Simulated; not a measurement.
# Sm2Cs2Se6Zn2, PBEsol: a self-consistent calculation at fixed positions

Program: an electronic-structure code (development build), plane waves with its own PAW datasets. The cell is a slab in vacuum. It was generated, and needn't be a real material.

## Input

Lengths are in Å, energies in eV and positions fractional. Keys for the starting density, mixing and convergence are left out.

```yaml
crystal:
  lattice:
    - [11.567878, 0.0, 0.0]
    - [0.436531, -8.280107, 0.0]
    - [0.0, 0.0, 12.637492]
  atoms:
    - { symbol: Sm, position: [0.992671, 0.103512, 0.23829] }
    - { symbol: Sm, position: [0.480659, 0.130754, 0.241154] }
    - { symbol: Cs, position: [0.732573, 0.621784, 0.172093] }
    - { symbol: Cs, position: [0.254393, 0.490935, 0.041719] }
    - { symbol: Se, position: [0.957682, 0.26661, 0.066162] }
    - { symbol: Se, position: [0.43387, 0.829714, 0.129826] }
    - { symbol: Se, position: [0.056123, 0.826104, 0.146192] }
    - { symbol: Se, position: [0.55555, 0.285169, 0.07694] }
    - { symbol: Se, position: [0.733903, 0.026428, 0.284693] }
    - { symbol: Se, position: [0.25844, 0.235447, 0.221219] }
    - { symbol: Zn, position: [0.737266, 0.112922, 0.097816] }
    - { symbol: Zn, position: [0.250682, 0.970462, 0.111325] }
kpoints:
  mp_grid: { grid: [2, 2, 1], shift: [0.0, 0.5, 0.0] }
magnetization:
  spin_polarized: false
scf:
  occupations: { method: fermi_dirac }
  lower_state_search: "off"
hamiltonian:
  pseudopotentials: { kind: paw }
  xc: pbesol
basis:
  ecutwfc: 420
```

## Result

- Free energy: -66568.5650 eV per cell, -5547.3804 eV per atom (its zero depends on the PAW datasets)
- Energy extrapolated to zero smearing: -66567.6811 eV per cell
- Valence electrons: 170
- k-points at the start of the run: 2
- Spin: not polarised

Electrons near each atom are the smooth valence density's integral over a sphere (radii in Å: Sm 1.40, Cs 1.40, Se 1.40, Zn 1.40). The spheres may overlap, only waves up to 11 Å⁻¹ are summed, and the values aren't ionic charges.

| Atom | Electrons |
|---|---|
| Sm 1 | 13.77 |
| Sm 2 | 13.75 |
| Cs 3 | 6.68 |
| Cs 4 | 6.70 |
| Se 5 | 14.94 |
| Se 6 | 14.97 |
| Se 7 | 14.98 |
| Se 8 | 15.04 |
| Se 9 | 14.97 |
| Se 10 | 15.06 |
| Zn 11 | 11.01 |
| Zn 12 | 11.09 |

Long-wave Fourier components of the smooth valence density, as the integral over the cell of the density times exp(-iG·r), in electrons:

| h k l | d, Å | Re | Im |
|---|---|---|---|
| 0 0 1 | 12.637 | 80.5 | -122 |
| 1 0 0 | 11.552 | -3.63 | -3.54 |
| 1 0 1 | 8.526 | -3.18 | -5.34 |
| 1 0 -1 | 8.526 | 1.13 | -11.5 |
| 0 1 0 | 8.280 | 53.8 | -40.4 |
| 0 1 1 | 6.926 | -17.4 | -65.3 |
| 0 1 -1 | 6.926 | 35.7 | 34.6 |
| 1 1 0 | 6.904 | 11.2 | 7.92 |
| 1 -1 0 | 6.568 | -8.13 | 2.74 |
| 0 0 2 | 6.319 | -32.7 | -84.3 |
| 1 1 1 | 6.059 | 24.0 | -7.77 |
| 1 1 -1 | 6.059 | 9.64 | -5.87 |
| 1 -1 1 | 5.828 | -15.5 | -5.66 |
| 1 -1 -1 | 5.828 | -13.3 | -2.59 |

This state isn't known to be the ground state. Spin polarisation was switched off, and a magnetic state may lie much lower.
